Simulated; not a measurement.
# Sr2Te2Ag2Se5, PBE: a self-consistent calculation at fixed positions

Program: an electronic-structure code (development build), plane waves with its own PAW datasets. The cell is a crystal's, with a point defect. It was generated, and needn't be a real material.

## Input

Lengths are in Å, energies in eV and positions fractional. Keys for the starting density, mixing and convergence are left out.

```yaml
crystal:
  lattice:
    - [4.222049, 0.026264, 0.056549]
    - [2.062278, -7.780064, 0.233498]
    - [-0.145348, 0.284201, -11.014722]
  atoms:
    - { symbol: Sr, position: [0.761235, 0.506759, 0.749821] }
    - { symbol: Sr, position: [0.302558, 0.484249, 0.238789] }
    - { symbol: Te, position: [0.014858, 0.001961, 0.988747] }
    - { symbol: Te, position: [0.027158, 0.990916, 0.516634] }
    - { symbol: Ag, position: [0.454572, 0.116392, 0.738998] }
    - { symbol: Ag, position: [0.545685, 0.924137, 0.257537] }
    - { symbol: Se, position: [0.019199, 0.870494, 0.752944] }
    - { symbol: Se, position: [0.023072, 0.148963, 0.271778] }
    - { symbol: Se, position: [0.395608, 0.222577, 0.933562] }
    - { symbol: Se, position: [0.607473, 0.775045, 0.462366] }
    - { symbol: Se, position: [0.615374, 0.784145, 0.041864] }
kpoints:
  mp_grid: { grid: [5, 3, 2], shift: [0.0, 0.0, 0.5] }
magnetization:
  spin_polarized: false
scf:
  occupations: { method: fermi_dirac }
  lower_state_search: "off"
hamiltonian:
  pseudopotentials: { kind: paw }
  xc: pbe
basis:
  ecutwfc: 420
```

## Result

- Free energy: -63577.4878 eV per cell, -5779.7716 eV per atom (its zero depends on the PAW datasets)
- Energy extrapolated to zero smearing: -63577.3976 eV per cell
- Valence electrons: 170
- k-points at the start of the run: 15
- Spin: not polarised

Electrons near each atom are the smooth valence density's integral over a sphere (radii in Å: Sr 1.40, Te 1.40, Ag 1.40, Se 1.40). The spheres may overlap, only waves up to 11 Å⁻¹ are summed, and the values aren't ionic charges.

| Atom | Electrons |
|---|---|
| Sr 1 | 7.89 |
| Sr 2 | 7.88 |
| Te 3 | 13.93 |
| Te 4 | 13.93 |
| Ag 5 | 18.16 |
| Ag 6 | 18.13 |
| Se 7 | 14.96 |
| Se 8 | 14.96 |
| Se 9 | 15.15 |
| Se 10 | 14.95 |
| Se 11 | 14.97 |

Long-wave Fourier components of the smooth valence density, as its integral over the cell times exp(-iG·r), in electrons:

| h k l | d, Å | Re | Im |
|---|---|---|---|
| 0 0 1 | 11.000 | 10.7 | 1.39 |
| 0 1 0 | 7.785 | 68.6 | 9.91 |
| 0 1 -1 | 6.518 | -8.86 | -13.1 |
| 0 1 1 | 6.203 | 8.58 | -11.1 |
| 0 0 2 | 5.500 | -15.1 | 11.5 |
| 0 1 -2 | 4.607 | -10.0 | 15.6 |
| 0 1 2 | 4.385 | 11.0 | 22.0 |
| 1 0 0 | 4.088 | -11.8 | 2.56 |
| 1 1 0 | 4.060 | -18.0 | -9.70 |
| 0 2 0 | 3.892 | 4.02 | 4.31 |
| 1 1 -1 | 3.859 | 15.7 | 4.69 |
| 1 0 -1 | 3.847 | -12.5 | -10.8 |
| 1 0 1 | 3.816 | -4.25 | -0.69 |
| 1 1 1 | 3.760 | -31.5 | 16.4 |

This state isn't known to be the ground state.
